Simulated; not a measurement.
# Si7Hf4, a composed functional: a self-consistent calculation at fixed positions

Program: an electronic-structure code (development build), plane waves with its own PAW datasets. The cell is a crystal's, with a point defect. It was generated, and needn't be a real material.

## Input

Lengths are in Å, energies in eV and positions fractional. Keys for the starting density, mixing and convergence are left out.

```yaml
crystal:
  lattice:
    - [3.670718, -0.077066, 0.009372]
    - [1.988252, -7.209798, -0.00415]
    - [-0.018585, -0.008832, -7.131973]
  atoms:
    - { symbol: Si, position: [0.430866, 0.106771, 0.385673] }
    - { symbol: Si, position: [0.412963, 0.117512, 0.906401] }
    - { symbol: Si, position: [0.553288, 0.864877, 0.123258] }
    - { symbol: Si, position: [0.555393, 0.880796, 0.643924] }
    - { symbol: Hf, position: [0.061343, 0.760452, 0.36925] }
    - { symbol: Hf, position: [0.01398, 0.816781, 0.86589] }
    - { symbol: Hf, position: [0.850917, 0.25604, 0.106022] }
    - { symbol: Hf, position: [0.853053, 0.22382, 0.585901] }
    - { symbol: Si, position: [0.814874, 0.46511, 0.837099] }
    - { symbol: Si, position: [0.268488, 0.526706, 0.121642] }
    - { symbol: Si, position: [0.243255, 0.52649, 0.628131] }
kpoints:
  mp_grid: { grid: [5, 3, 3], shift: [0.0, 0.0, 0.0] }
magnetization:
  spin_polarized: false
scf:
  occupations: { method: methfessel_paxton, width: 0.016 }
  lower_state_search: "off"
hamiltonian:
  pseudopotentials: { kind: paw }
  xc:
    exchange: { pbe: { weight: 1.0, kappa: 0.63, mu: 0.1472 } }
    correlation: { pbe: { weight: 1.0, beta: 0.0602 } }
basis:
  ecutwfc: 420
```

## Result

- Free energy: -66843.2082 eV per cell, -6076.6553 eV per atom (its zero depends on the PAW datasets)
- Energy extrapolated to zero smearing: -66843.2082 eV per cell
- Valence electrons: 132
- k-points at the start of the run: 23
- Spin: not polarised

Electrons near each atom are the smooth valence density's integral over a sphere (radii in Å: Si 1.40, Hf 1.40). The spheres may overlap, only waves up to 11 Å⁻¹ are summed, and the values aren't ionic charges.

| Atom | Electrons |
|---|---|
| Si 1 | 3.71 |
| Si 2 | 3.72 |
| Si 3 | 3.70 |
| Si 4 | 3.84 |
| Hf 5 | 24.26 |
| Hf 6 | 24.50 |
| Hf 7 | 24.33 |
| Hf 8 | 24.22 |
| Si 9 | 3.72 |
| Si 10 | 3.51 |
| Si 11 | 3.63 |

Long-wave Fourier components of the smooth valence density, as its integral over the cell times exp(-iG·r), in electrons:

| h k l | d, Å | Re | Im |
|---|---|---|---|
| 0 1 0 | 7.167 | 14.2 | -0.95 |
| 0 0 1 | 7.132 | 0.26 | 0.63 |
| 0 1 1 | 5.062 | -1.05 | 5.44 |
| 0 1 -1 | 5.048 | 1.07 | -6.37 |
| 1 1 0 | 3.590 | 44.3 | 14.3 |
| 0 2 0 | 3.583 | -64.7 | 11.8 |
| 0 0 2 | 3.566 | 9.87 | 0.81 |
| 1 0 0 | 3.518 | 54.5 | 19.7 |
| 1 1 -1 | 3.213 | -0.75 | -3.01 |
| 0 2 1 | 3.205 | -0.36 | 21.4 |
| 1 1 1 | 3.201 | -3.73 | -3.22 |
| 0 2 -1 | 3.198 | 10.2 | 6.42 |
| 0 1 2 | 3.196 | -62.5 | -8.41 |
| 0 1 -2 | 3.189 | 64.9 | -24.7 |

This state isn't known to be the ground state.
